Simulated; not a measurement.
# TeLa, HSE06: a self-consistent calculation at fixed positions

Program: an electronic-structure code (development build), plane waves with its own PAW datasets. The cell is strained, with displaced atoms. It was generated, and needn't be a real material.

## Input

Lengths are in Å, energies in eV and positions fractional. Keys for the starting density, mixing and convergence are left out.

```yaml
crystal:
  lattice:
    - [0.015392, 3.30988, 3.265483]
    - [3.28785, 0.009271, 3.271604]
    - [3.265818, 3.29397, 0.031303]
  atoms:
    - { symbol: Te, position: [0.503309, 0.481649, 0.444455] }
    - { symbol: La, position: [0.06103, 0.048051, 0.980961] }
kpoints:
  mp_grid: { grid: [3, 3, 3], shift: [0, 0, 0] }
magnetization:
  spin_polarized: false
scf:
  occupations: { method: cold, width: 0.1942 }
hamiltonian:
  pseudopotentials: { kind: paw }
  xc: hse06
basis:
  ecutwfc: 420
```

## Result

The hybrid ran on the mesh above. Its free energy and density were then corrected to a 5×5×5 mesh, by adding the change that a PBE run showed between the two meshes.

- Free energy: -13241.5268 eV per cell, -6620.7634 eV per atom (its zero depends on the PAW datasets)
- Valence electrons: 27
- k-points at the start of the run: 14
- Spin: not polarised

Electrons near each atom are the smooth valence density's integral over a sphere (radii in Å: Te 1.40, La 1.40). The spheres may overlap, only waves up to 11 Å⁻¹ are summed, and the values aren't ionic charges.

| Atom | Electrons |
|---|---|
| Te 1 | 14.32 |
| La 2 | 8.22 |

Long-wave Fourier components of the smooth valence density, as its integral over the cell times exp(-iG·r), in electrons:

| h k l | d, Å | Re | Im |
|---|---|---|---|
| 1 1 1 | 3.801 | -5.49 | -7.88 |
| 0 1 0 | 3.787 | -5.93 | -2.97 |
| 1 0 0 | 3.777 | -6.16 | -1.85 |
| 0 0 1 | 3.752 | -5.12 | -3.20 |
| 1 0 1 | 3.297 | 14.0 | 2.07 |
| 0 1 1 | 3.269 | 13.5 | 3.70 |
| 1 1 0 | 3.253 | 13.5 | -1.89 |
| 2 1 1 | 2.325 | 7.94 | 1.11 |
| 1 -1 0 | 2.324 | 9.43 | -1.17 |
| 1 2 1 | 2.319 | 7.59 | 2.08 |
| 1 1 2 | 2.319 | 7.13 | 4.16 |
| 0 1 -1 | 2.307 | 8.97 | -2.56 |
| 1 0 -1 | 2.293 | 8.50 | -3.60 |
| 2 1 2 | 1.989 | -3.24 | -5.20 |

This state isn't known to be the ground state.
